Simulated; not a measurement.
# Mg2Na2Sb2, PBE with spin-orbit coupling: a self-consistent calculation at fixed positions

Program: an electronic-structure code (development build), plane waves with its own PAW datasets. The cell is a known structure type with other elements put in, then strained and with its atoms displaced. It was generated, and needn't be a real material.

## Input

Lengths are in Å, energies in eV and positions fractional. Keys for the starting density, mixing and convergence are left out.

```yaml
crystal:
  lattice:
    - [4.360236, -0.004558, -0.004527]
    - [-0.004558, 4.36608, 0.001796]
    - [-0.007715, 0.003061, 7.392946]
  atoms:
    - { symbol: Mg, position: [0.985299, 0.005742, 0.996692] }
    - { symbol: Mg, position: [0.510761, 0.497574, 0.001224] }
    - { symbol: Na, position: [0.502659, 0.002303, 0.645057] }
    - { symbol: Na, position: [0.990956, 0.506034, 0.348618] }
    - { symbol: Sb, position: [0.477771, 0.990595, 0.198684] }
    - { symbol: Sb, position: [0.984076, 0.504337, 0.803628] }
kpoints:
  mp_grid: { grid: [4, 4, 3], shift: [0.5, 0.5, 0.0] }
magnetization:
  noncollinear: true
  spin_orbit: true
scf:
  occupations: { method: methfessel_paxton, width: 0.2452 }
hamiltonian:
  pseudopotentials: { kind: paw_fr }
  xc: pbe
basis:
  ecutwfc: 420
```

## Result

- Free energy: -19796.0522 eV per cell, -3299.3420 eV per atom (its zero depends on the PAW datasets)
- Energy extrapolated to zero smearing: -19796.0523 eV per cell
- Valence electrons: 68
- k-points at the start of the run: 24
- Spin: spinor wavefunctions, with every site's spin moment under 0.01 μB

Electrons near each atom are the smooth valence density's integral over a sphere (radii in Å: Mg 1.40, Na 1.40, Sb 1.40). The spheres may overlap, only waves up to 11 Å⁻¹ are summed, and the values aren't ionic charges.

| Atom | Electrons |
|---|---|
| Mg 1 | 9.34 |
| Mg 2 | 9.35 |
| Na 3 | 8.24 |
| Na 4 | 8.24 |
| Sb 5 | 13.45 |
| Sb 6 | 13.46 |

Long-wave Fourier components of the smooth valence density, as the integral over the cell of the density times exp(-iG·r), in electrons:

| h k l | d, Å | Re | Im |
|---|---|---|---|
| 0 0 1 | 7.393 | 17.3 | -0.14 |
| 0 1 0 | 4.366 | -0.02 | 0.75 |
| 1 0 0 | 4.360 | 0.03 | 1.42 |
| 0 1 1 | 3.761 | 0.24 | -8.49 |
| 1 0 -1 | 3.759 | 2.57 | -7.78 |
| 0 1 -1 | 3.758 | -1.03 | 8.09 |
| 1 0 1 | 3.752 | -1.80 | 9.41 |
| 0 0 2 | 3.696 | -5.26 | 0.28 |
| 1 -1 0 | 3.088 | -17.3 | -2.20 |
| 1 1 0 | 3.082 | -17.1 | -2.36 |
| 1 -1 -1 | 2.852 | 16.2 | -0.22 |
| 1 -1 1 | 2.848 | 15.9 | 0.38 |
| 1 1 -1 | 2.846 | 17.4 | -0.92 |
| 1 1 1 | 2.844 | 14.8 | -0.62 |

This state isn't known to be the ground state.
